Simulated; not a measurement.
# Ge2Cl6Rb2, a composed functional: a self-consistent calculation at fixed positions

Program: an electronic-structure code (development build), plane waves with its own PAW datasets. The cell is disordered. It was generated, and needn't be a real material.

## Input

Lengths are in Å, energies in eV and positions fractional. Keys for the starting density, mixing and convergence are left out.

```yaml
crystal:
  lattice:
    - [7.725605, 0.424378, 0.549945]
    - [-0.243511, 6.092336, 1.296365]
    - [-1.424091, -0.023121, 7.378486]
  atoms:
    - { symbol: Ge, position: [0.88473, 0.824692, 0.717606] }
    - { symbol: Ge, position: [0.167934, 0.963001, 0.440718] }
    - { symbol: Cl, position: [0.969934, 0.409673, 0.61454] }
    - { symbol: Cl, position: [0.112573, 0.533995, 0.08162] }
    - { symbol: Cl, position: [0.90774, 0.191111, 0.016672] }
    - { symbol: Cl, position: [0.416696, 0.216346, 0.182776] }
    - { symbol: Cl, position: [0.779351, 0.151082, 0.377205] }
    - { symbol: Cl, position: [0.214327, 0.963897, 0.981453] }
    - { symbol: Rb, position: [0.443431, 0.427511, 0.663626] }
    - { symbol: Rb, position: [0.65331, 0.715335, 0.139751] }
kpoints:
  mp_grid: { grid: [3, 3, 3], shift: [0.5, 0.0, 0.5] }
magnetization:
  spin_polarized: false
scf:
  occupations: { method: fermi_dirac, width: 0.072 }
  lower_state_search: "off"
hamiltonian:
  pseudopotentials: { kind: paw }
  xc: { exchange: rpbe, correlation: pbe }
basis:
  ecutwfc: 420
```

## Result

- Free energy: -21651.8901 eV per cell, -2165.1890 eV per atom (its zero depends on the PAW datasets)
- Energy extrapolated to zero smearing: -21651.8114 eV per cell
- Valence electrons: 88
- k-points at the start of the run: 14
- Spin: not polarised

Electrons near each atom are the smooth valence density's integral over a sphere (radii in Å: Ge 1.40, Cl 1.28, Rb 1.40). The spheres may overlap, only waves up to 11 Å⁻¹ are summed, and the values aren't ionic charges.

| Atom | Electrons |
|---|---|
| Ge 1 | 12.21 |
| Ge 2 | 12.14 |
| Cl 3 | 6.11 |
| Cl 4 | 6.05 |
| Cl 5 | 6.09 |
| Cl 6 | 6.11 |
| Cl 7 | 6.09 |
| Cl 8 | 6.06 |
| Rb 9 | 7.43 |
| Rb 10 | 7.44 |

Long-wave Fourier components of the smooth valence density, as its integral over the cell times exp(-iG·r), in electrons:

| h k l | d, Å | Re | Im |
|---|---|---|---|
| 1 0 0 | 7.689 | 18.2 | -1.55 |
| 0 0 1 | 7.289 | -1.99 | -0.60 |
| 0 1 0 | 6.087 | 11.6 | 0.54 |
| 1 0 -1 | 5.665 | 1.73 | -8.60 |
| 0 1 1 | 5.257 | -13.6 | -4.97 |
| 1 0 1 | 4.980 | -9.37 | 10.3 |
| 1 1 0 | 4.908 | 5.79 | 1.75 |
| 1 -1 0 | 4.648 | 12.6 | -10.4 |
| 1 -1 -1 | 4.432 | -4.37 | -1.60 |
| 1 1 1 | 4.253 | -20.2 | -1.06 |
| 0 1 -1 | 4.247 | 2.69 | 6.42 |
| 1 1 -1 | 3.910 | 1.78 | -0.38 |
| 2 0 0 | 3.845 | -1.34 | 5.09 |
| 0 0 2 | 3.644 | 3.34 | -13.7 |

This state isn't known to be the ground state.
